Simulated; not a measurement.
# CoN6C6H3, PBE: a self-consistent calculation at fixed positions

Program: an electronic-structure code (development build), plane waves with its own PAW datasets. The cell is strained, with displaced atoms. It was generated, and needn't be a real material.

## Input

Lengths are in Å, energies in eV and positions fractional. Keys for the starting density, mixing and convergence are left out.

```yaml
crystal:
  lattice:
    - [6.242915, 0.120009, -0.184651]
    - [-3.017527, 5.482571, 0.25099]
    - [-0.164691, 0.163406, 5.60309]
  atoms:
    - { symbol: Co, position: [0.996504, 0.996761, 0.998707] }
    - { symbol: "N", position: [0.372158, 0.994031, 0.322142] }
    - { symbol: "N", position: [0.996206, 0.374415, 0.320827] }
    - { symbol: "N", position: [0.622358, 0.623389, 0.320431] }
    - { symbol: "N", position: [0.001761, 0.626449, 0.679381] }
    - { symbol: "N", position: [0.624834, 0.001338, 0.674279] }
    - { symbol: "N", position: [0.376453, 0.377392, 0.676305] }
    - { symbol: C, position: [0.23876, 0.001074, 0.195677] }
    - { symbol: C, position: [0.998408, 0.236637, 0.19649] }
    - { symbol: C, position: [0.762397, 0.762702, 0.188563] }
    - { symbol: C, position: [0.996776, 0.760238, 0.806936] }
    - { symbol: C, position: [0.762662, 0.000937, 0.806693] }
    - { symbol: C, position: [0.238009, 0.23381, 0.806819] }
    - { symbol: H, position: [0.503025, 0.001005, 0.502521] }
    - { symbol: H, position: [0.000557, 0.501393, 0.504487] }
    - { symbol: H, position: [0.502408, 0.501395, 0.501532] }
kpoints:
  mp_grid: { grid: [3, 3, 3], shift: [0.0, 0.0, 0.0] }
magnetization:
  spin_polarized: false
scf:
  occupations: { method: fermi_dirac }
  lower_state_search: "off"
hamiltonian:
  pseudopotentials: { kind: paw }
  xc: pbe
basis:
  ecutwfc: 420
```

## Result

- Free energy: -8977.5217 eV per cell, -561.0951 eV per atom (its zero depends on the PAW datasets)
- Energy extrapolated to zero smearing: -8977.5217 eV per cell
- Valence electrons: 74
- k-points at the start of the run: 14
- Spin: not polarised

Electrons near each atom are the smooth valence density's integral over a sphere (radii in Å: Co 1.39, N 1.02, C 1.06, H 0.66). The spheres may overlap, only waves up to 11 Å⁻¹ are summed, and the values aren't ionic charges.

| Atom | Electrons |
|---|---|
| Co 1 | 18.75 |
| N 2 | 5.65 |
| N 3 | 5.38 |
| N 4 | 5.43 |
| N 5 | 5.39 |
| N 6 | 5.61 |
| N 7 | 5.43 |
| C 8 | 5.06 |
| C 9 | 4.61 |
| C 10 | 4.70 |
| C 11 | 4.63 |
| C 12 | 4.98 |
| C 13 | 4.66 |
| H 14 | 0.81 |
| H 15 | 0.65 |
| H 16 | 0.73 |

Long-wave Fourier components of the smooth valence density, as the integral over the cell of the density times exp(-iG·r), in electrons:

| h k l | d, Å | Re | Im |
|---|---|---|---|
| 0 0 1 | 5.588 | 8.28 | 0.05 |
| 0 1 0 | 5.532 | 18.6 | 0.46 |
| 1 0 0 | 5.526 | 18.4 | 0.42 |
| 1 -1 0 | 5.338 | 18.2 | -0.02 |
| 0 1 1 | 4.054 | 18.5 | 0.47 |
| 1 -1 -1 | 4.025 | 18.7 | -0.30 |
| 1 0 -1 | 3.977 | 18.7 | 0.29 |
| 1 0 1 | 3.883 | 18.3 | 0.58 |
| 0 1 -1 | 3.820 | 18.0 | 0.32 |
| 1 -1 1 | 3.713 | 18.2 | 0.12 |
| 1 1 0 | 3.232 | -1.13 | 0.37 |
| 1 -2 0 | 3.119 | -1.50 | -0.18 |
| 2 -1 0 | 3.115 | -1.57 | 0.20 |
| 1 1 1 | 2.823 | -6.14 | 0.45 |

This state isn't known to be the ground state. Spin polarisation was switched off, and a magnetic state may lie much lower.
